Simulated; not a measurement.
# Se2Bi4O4, r2SCAN: a self-consistent calculation at fixed positions

Program: an electronic-structure code (development build), plane waves with its own PAW datasets. The cell is strained, with displaced atoms. It was generated, and needn't be a real material. It carries a charge of +1 e.

## Input

Lengths are in Å, energies in eV and positions fractional. Keys for the starting density, mixing and convergence are left out.

```yaml
crystal:
  lattice:
    - [-1.987352, 1.969097, 6.171481]
    - [3.913496, -0.047901, -0.004239]
    - [-0.095802, 7.674808, 0.033701]
  atoms:
    - { symbol: Se, position: [0.002664, 0.987795, 0.017822], spin: 0.1 }
    - { symbol: Se, position: [0.000953, 0.999262, 0.494171], spin: 0.1 }
    - { symbol: Bi, position: [0.722231, 0.355733, 0.309626], spin: 0.1 }
    - { symbol: Bi, position: [0.705832, 0.358054, 0.835941], spin: 0.1 }
    - { symbol: Bi, position: [0.303972, 0.66036, 0.168323], spin: 0.1 }
    - { symbol: Bi, position: [0.274799, 0.610197, 0.676875], spin: 0.1 }
    - { symbol: O, position: [0.004256, 0.013828, 0.270591], spin: 0.1 }
    - { symbol: O, position: [0.987867, 0.986779, 0.733929], spin: 0.1 }
    - { symbol: O, position: [0.995853, 0.473435, 0.992152], spin: 0.1 }
    - { symbol: O, position: [0.997338, 0.502028, 0.496647], spin: 0.1 }
kpoints:
  mp_grid: { grid: [3, 5, 3], shift: [0.0, 0.5, 0.5] }
magnetization:
  spin_polarized: true
scf:
  occupations: { method: fermi_dirac, width: 0.085 }
hamiltonian:
  pseudopotentials: { kind: paw }
  xc: r2scan
basis:
  ecutwfc: 500
total_charge: 1.0
```

## Result

- Free energy: -62872.9573 eV per cell, -6287.2957 eV per atom (its zero depends on the PAW datasets)
- Energy extrapolated to zero smearing: -62872.9076 eV per cell
- Valence electrons: 115
- k-points at the start of the run: 23
- Spin: collinear, with every site's spin moment under 0.01 μB

Electrons near each atom are the smooth valence density's integral over a sphere (radii in Å: Se 1.40, Bi 1.40, O 0.95). The spheres may overlap, only waves up to 11 Å⁻¹ are summed, and the values aren't ionic charges.

| Atom | Electrons |
|---|---|
| Se 1 | 15.41 |
| Se 2 | 16.34 |
| Bi 3 | 12.55 |
| Bi 4 | 12.53 |
| Bi 5 | 12.58 |
| Bi 6 | 12.51 |
| O 7 | 5.87 |
| O 8 | 5.72 |
| O 9 | 5.72 |
| O 10 | 5.72 |

Long-wave Fourier components of the smooth valence density, as the integral over the cell of the density times exp(-iG·r), in electrons:

| h k l | d, Å | Re | Im |
|---|---|---|---|
| 0 0 1 | 7.308 | 1.18 | -2.62 |
| 1 0 0 | 6.161 | 39.0 | 0.37 |
| 1 0 1 | 5.631 | -2.21 | 0.26 |
| 1 0 -1 | 4.131 | -4.05 | 1.87 |
| 1 -1 0 | 3.731 | 1.68 | 0.34 |
| 0 1 0 | 3.727 | 0.05 | -0.53 |
| 1 0 2 | 3.672 | -0.22 | -1.49 |
| 0 0 2 | 3.654 | 2.20 | -1.65 |
| 1 -1 1 | 3.488 | -2.80 | -1.38 |
| 0 1 1 | 3.419 | -0.98 | -3.27 |
| 0 1 -1 | 3.229 | -1.41 | 3.53 |
| 2 0 1 | 3.210 | 0.83 | -1.73 |
| 1 -1 -1 | 3.179 | -1.68 | -1.39 |
| 2 0 0 | 3.080 | 11.2 | 0.87 |

This state isn't known to be the ground state.
